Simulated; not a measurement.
# Hg4N4Cl4Cu4, a composed functional: a self-consistent calculation at fixed positions

Program: an electronic-structure code (development build), plane waves with its own PAW datasets. The cell is a known structure type with other elements put in, at an estimated volume. It was generated, and needn't be a real material.

## Input

Lengths are in Å, energies in eV and positions fractional. Keys for the starting density, mixing and convergence are left out.

```yaml
crystal:
  lattice:
    - [9.87478516, 0.0, 0.0]
    - [0.0, 4.10962506, 0.0]
    - [0.0, 0.0, 10.10850773]
  atoms:
    - { symbol: Hg, position: [0.155, 0.25, 0.609] }
    - { symbol: Hg, position: [0.345, 0.75, 0.109] }
    - { symbol: Hg, position: [0.655, 0.25, 0.891] }
    - { symbol: Hg, position: [0.845, 0.75, 0.391] }
    - { symbol: "N", position: [0.474, 0.25, 0.391] }
    - { symbol: "N", position: [0.026, 0.75, 0.891] }
    - { symbol: "N", position: [0.974, 0.25, 0.109] }
    - { symbol: "N", position: [0.526, 0.75, 0.609] }
    - { symbol: Cl, position: [0.134, 0.25, 0.829] }
    - { symbol: Cl, position: [0.366, 0.75, 0.329] }
    - { symbol: Cl, position: [0.634, 0.25, 0.671] }
    - { symbol: Cl, position: [0.866, 0.75, 0.171] }
    - { symbol: Cu, position: [0.199, 0.25, 0.391] }
    - { symbol: Cu, position: [0.301, 0.75, 0.891] }
    - { symbol: Cu, position: [0.699, 0.25, 0.109] }
    - { symbol: Cu, position: [0.801, 0.75, 0.609] }
kpoints:
  mp_grid: { grid: [2, 5, 2], shift: [0.0, 0.5, 0.5] }
magnetization:
  spin_polarized: false
scf:
  occupations: { method: fermi_dirac }
  lower_state_search: "off"
hamiltonian:
  pseudopotentials: { kind: paw }
  xc:
    exchange: { pbe: { weight: 1.0, kappa: 1.231, mu: 0.1652 } }
    correlation: pbe
basis:
  ecutwfc: 420
```

## Result

- Free energy: -87106.2895 eV per cell, -5444.1431 eV per atom (its zero depends on the PAW datasets)
- Energy extrapolated to zero smearing: -87106.0527 eV per cell
- Valence electrons: 204
- k-points at the start of the run: 6
- Spin: not polarised

Electrons near each atom are the smooth valence density's integral over a sphere (radii in Å: Hg 1.40, N 1.02, Cl 1.28, Cu 1.40). The spheres may overlap, only waves up to 11 Å⁻¹ are summed, and the values aren't ionic charges.

| Atom | Electrons |
|---|---|
| Hg 1 | 18.77 |
| Hg 2 | 18.77 |
| Hg 3 | 18.77 |
| Hg 4 | 18.77 |
| N 5 | 4.14 |
| N 6 | 4.14 |
| N 7 | 4.14 |
| N 8 | 4.14 |
| Cl 9 | 6.22 |
| Cl 10 | 6.22 |
| Cl 11 | 6.22 |
| Cl 12 | 6.22 |
| Cu 13 | 18.33 |
| Cu 14 | 18.33 |
| Cu 15 | 18.33 |
| Cu 16 | 18.33 |

Long-wave Fourier components of the smooth valence density, as its integral over the cell times exp(-iG·r), in electrons:

| h k l | d, Å | Re | Im |
|---|---|---|---|
| 1 0 1 | 7.064 | -27.0 | 0.00 |
| 1 0 -1 | 7.064 | -27.0 | 0.00 |
| 0 0 2 | 5.054 | 19.4 | 0.00 |
| 2 0 0 | 4.937 | -64.6 | 0.00 |
| 1 0 2 | 4.499 | 25.5 | 0.00 |
| 1 0 -2 | 4.499 | -25.5 | 0.00 |
| 2 0 1 | 4.436 | 33.0 | 0.00 |
| 2 0 -1 | 4.436 | -33.0 | 0.00 |
| 0 1 1 | 3.807 | 3.01 | 0.00 |
| 0 1 -1 | 3.807 | -3.01 | 0.00 |
| 1 1 1 | 3.552 | 78.0 | 0.00 |
| 1 1 -1 | 3.552 | 78.0 | 0.00 |
| 1 -1 1 | 3.552 | -78.0 | 0.00 |
| 1 -1 -1 | 3.552 | -78.0 | 0.00 |

This state isn't known to be the ground state.
